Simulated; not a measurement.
# PdLi2O2, PBE: a self-consistent calculation at fixed positions

Program: an electronic-structure code (development build), plane waves with its own PAW datasets. The cell is strained, with displaced atoms. It was generated, and needn't be a real material.

## Input

Lengths are in Å, energies in eV and positions fractional. Keys for the starting density, mixing and convergence are left out.

```yaml
crystal:
  lattice:
    - [0.026272, 3.008636, -0.039721]
    - [3.707969, 0.033028, -0.005586]
    - [1.874107, 1.583277, -4.734138]
  atoms:
    - { symbol: Pd, position: [0.000263, 0.99845, 0.001704] }
    - { symbol: Li, position: [0.275741, 0.264955, 0.467003] }
    - { symbol: Li, position: [0.728067, 0.731469, 0.527462] }
    - { symbol: O, position: [0.634502, 0.139953, 0.71777] }
    - { symbol: O, position: [0.36772, 0.860024, 0.287876] }
kpoints:
  mp_grid: { grid: [6, 5, 4], shift: [0.5, 0.5, 0.0] }
magnetization:
  spin_polarized: false
scf:
  occupations: { method: fermi_dirac }
  lower_state_search: "off"
hamiltonian:
  pseudopotentials: { kind: paw }
  xc: pbe
basis:
  ecutwfc: 420
```

## Result

- Free energy: -8518.5405 eV per cell, -1703.7081 eV per atom (its zero depends on the PAW datasets)
- Energy extrapolated to zero smearing: -8518.5403 eV per cell
- Valence electrons: 36
- k-points at the start of the run: 60
- Spin: not polarised

Electrons near each atom are the smooth valence density's integral over a sphere (radii in Å: Pd 1.40, Li 1.40, O 0.95). The spheres may overlap, only waves up to 11 Å⁻¹ are summed, and the values aren't ionic charges.

| Atom | Electrons |
|---|---|
| Pd 1 | 17.69 |
| Li 2 | 3.81 |
| Li 3 | 3.90 |
| O 4 | 5.72 |
| O 5 | 5.73 |

Long-wave Fourier components of the smooth valence density, as the integral over the cell of the density times exp(-iG·r), in electrons:

| h k l | d, Å | Re | Im |
|---|---|---|---|
| 0 0 1 | 4.710 | 7.88 | -0.20 |
| 0 1 1 | 3.453 | 18.2 | -0.14 |
| 0 1 0 | 3.447 | 18.4 | 0.13 |
| 1 0 1 | 2.887 | 6.10 | -0.01 |
| 1 0 0 | 2.843 | 4.84 | 0.03 |
| 0 1 2 | 2.399 | 3.40 | 0.17 |
| 0 1 -1 | 2.393 | 3.54 | 0.07 |
| 1 1 1 | 2.356 | 5.18 | 0.21 |
| 0 0 2 | 2.355 | 5.78 | 0.14 |
| 1 -1 0 | 2.316 | 5.09 | -0.13 |
| 1 0 2 | 2.201 | 15.7 | -0.46 |
| 1 0 -1 | 2.144 | 15.2 | 0.11 |
| 1 1 2 | 2.126 | 6.97 | -0.30 |
| 1 -1 1 | 2.094 | 6.59 | -0.20 |

This state isn't known to be the ground state.
